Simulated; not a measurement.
# Ga6Cr4, r2SCAN with spin-orbit coupling: a self-consistent calculation at fixed positions

Program: an electronic-structure code (development build), plane waves with its own PAW datasets. The cell is a known structure type with other elements put in, at an estimated volume. It was generated, and needn't be a real material.

## Input

Lengths are in Å, energies in eV and positions fractional. Keys for the starting density, mixing and convergence are left out.

```yaml
crystal:
  lattice:
    - [3.693586, 0.0, 0.0]
    - [1.846793, -11.054274, 0.0]
    - [0.0, 0.0, -3.605469]
  atoms:
    - { symbol: Ga, position: [0.0236, 0.9528, 0.75] }
    - { symbol: Ga, position: [0.9764, 0.0472, 0.25] }
    - { symbol: Cr, position: [0.7037, 0.5926, 0.75] }
    - { symbol: Cr, position: [0.2963, 0.4074, 0.25] }
    - { symbol: Ga, position: [0.8287, 0.3426, 0.75] }
    - { symbol: Ga, position: [0.1713, 0.6574, 0.25] }
    - { symbol: Ga, position: [0.1186, 0.7628, 0.75] }
    - { symbol: Ga, position: [0.8814, 0.2372, 0.25] }
    - { symbol: Cr, position: [0.42766, 0.14468, 0.75] }
    - { symbol: Cr, position: [0.57234, 0.85532, 0.25] }
kpoints:
  mp_grid: { grid: [5, 2, 5], shift: [0.0, 0.0, 0.5] }
magnetization:
  noncollinear: true
  spin_orbit: true
scf:
  occupations: { method: methfessel_paxton, width: 0.0433 }
hamiltonian:
  pseudopotentials: { kind: paw_fr }
  xc: r2scan
basis:
  ecutwfc: 500
```

## Result

- Free energy: -36242.4922 eV per cell, -3624.2492 eV per atom (its zero depends on the PAW datasets)
- Energy extrapolated to zero smearing: -36242.4914 eV per cell
- Valence electrons: 134
- k-points at the start of the run: 18
- Spin: spinor wavefunctions, with every site's spin moment under 0.01 μB

Electrons near each atom are the smooth valence density's integral over a sphere (radii in Å: Ga 1.40, Cr 1.40). The spheres may overlap, only waves up to 11 Å⁻¹ are summed, and the values aren't ionic charges.

| Atom | Electrons |
|---|---|
| Ga 1 | 13.15 |
| Ga 2 | 13.15 |
| Cr 3 | 13.11 |
| Cr 4 | 13.11 |
| Ga 5 | 12.73 |
| Ga 6 | 12.73 |
| Ga 7 | 13.07 |
| Ga 8 | 13.07 |
| Cr 9 | 13.05 |
| Cr 10 | 13.05 |

Long-wave Fourier components of the smooth valence density, as its integral over the cell times exp(-iG·r), in electrons:

| h k l | d, Å | Re | Im |
|---|---|---|---|
| 0 1 0 | 11.054 | 6.24 | 0.00 |
| 0 2 0 | 5.527 | -9.00 | 0.00 |
| 0 3 0 | 3.685 | 12.1 | 0.00 |
| 1 0 0 | 3.643 | 19.1 | 0.00 |
| 1 1 0 | 3.643 | 19.1 | 0.00 |
| 0 1 1 | 3.428 | -4.02 | 0.00 |
| 0 1 -1 | 3.428 | 4.02 | 0.00 |
| 1 2 0 | 3.302 | -2.44 | 0.00 |
| 1 -1 0 | 3.302 | -2.44 | 0.00 |
| 0 2 1 | 3.020 | 5.48 | 0.00 |
| 0 2 -1 | 3.020 | -5.48 | 0.00 |
| 1 3 0 | 2.835 | 3.05 | 0.00 |
| 1 -2 0 | 2.835 | 3.05 | 0.00 |
| 0 4 0 | 2.764 | -16.5 | 0.00 |

A later search on this cell and these settings reached a state 543 meV per atom lower, so the state above isn't the ground state.
